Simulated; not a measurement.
# Ga3Mn9C3, r2SCAN: a self-consistent calculation at fixed positions

Program: an electronic-structure code (development build), plane waves with its own PAW datasets. The cell is a slab in vacuum. It was generated, and needn't be a real material.

## Input

Lengths are in Å, energies in eV and positions fractional. Keys for the starting density, mixing and convergence are left out.

```yaml
crystal:
  lattice:
    - [3.795532, 0.0, 0.0]
    - [-0.089859, -3.82242, 0.0]
    - [0.0, 0.0, 26.21982704]
  atoms:
    - { symbol: Ga, position: [0.004873, 0.006058, 0.40190479] }
    - { symbol: Ga, position: [0.972706, 0.014326, 0.53417954] }
    - { symbol: Ga, position: [0.915468, 0.988109, 0.67170075] }
    - { symbol: Mn, position: [0.015615, 0.468135, 0.32418215] }
    - { symbol: Mn, position: [0.996277, 0.461511, 0.4607846] }
    - { symbol: Mn, position: [0.951653, 0.476664, 0.60410615] }
    - { symbol: Mn, position: [0.497952, 0.492706, 0.39366983] }
    - { symbol: Mn, position: [0.484617, 0.458441, 0.53810455] }
    - { symbol: Mn, position: [0.470873, 0.499209, 0.67581785] }
    - { symbol: Mn, position: [0.485375, 0.030756, 0.32853068] }
    - { symbol: Mn, position: [0.454853, 0.99218, 0.46736794] }
    - { symbol: Mn, position: [0.457196, 0.994609, 0.60642969] }
    - { symbol: C, position: [0.512949, 0.48496, 0.32699169] }
    - { symbol: C, position: [0.482019, 0.490012, 0.46405544] }
    - { symbol: C, position: [0.467202, 0.510912, 0.60535123] }
kpoints:
  mp_grid: { grid: [5, 5, 1], shift: [0.0, 0.5, 0.0] }
magnetization:
  spin_polarized: false
scf:
  occupations: { method: fermi_dirac }
  lower_state_search: "off"
hamiltonian:
  pseudopotentials: { kind: paw }
  xc: r2scan
efield:
  axis: 3
  dipole_correction: true
basis:
  ecutwfc: 500
```

## Result

- Free energy: -47252.1551 eV per cell, -3150.1437 eV per atom (its zero depends on the PAW datasets)
- Energy extrapolated to zero smearing: -47251.7590 eV per cell
- Valence electrons: 186
- k-points at the start of the run: 13
- Spin: not polarised

Electrons near each atom are the smooth valence density's integral over a sphere (radii in Å: Ga 1.40, Mn 1.40, C 1.06). The spheres may overlap, only waves up to 11 Å⁻¹ are summed, and the values aren't ionic charges.

| Atom | Electrons |
|---|---|
| Ga 1 | 12.46 |
| Ga 2 | 12.37 |
| Ga 3 | 12.22 |
| Mn 4 | 15.01 |
| Mn 5 | 15.48 |
| Mn 6 | 15.43 |
| Mn 7 | 15.74 |
| Mn 8 | 15.54 |
| Mn 9 | 14.73 |
| Mn 10 | 15.19 |
| Mn 11 | 15.41 |
| Mn 12 | 15.40 |
| C 13 | 4.47 |
| C 14 | 4.43 |
| C 15 | 4.59 |

Long-wave Fourier components of the smooth valence density, as its integral over the cell times exp(-iG·r), in electrons:

| h k l | d, Å | Re | Im |
|---|---|---|---|
| 0 0 1 | 26.220 | -137 | -2.49 |
| 0 0 2 | 13.110 | 35.4 | 1.34 |
| 0 0 3 | 8.740 | 34.9 | 1.94 |
| 0 0 4 | 6.555 | -33.3 | -2.08 |
| 0 0 5 | 5.244 | -5.88 | -3.51 |
| 0 0 6 | 4.370 | 23.8 | 11.0 |
| 0 1 0 | 3.822 | -12.5 | -12.8 |
| 1 0 0 | 3.795 | -14.2 | -2.36 |
| 0 1 1 | 3.782 | 3.67 | 11.4 |
| 0 1 -1 | 3.782 | 12.8 | 8.29 |
| 1 0 1 | 3.755 | 4.42 | 1.45 |
| 1 0 -1 | 3.755 | 15.2 | 3.82 |
| 0 0 7 | 3.746 | -3.14 | -13.6 |
| 0 1 2 | 3.670 | 4.08 | -5.00 |

This state isn't known to be the ground state.
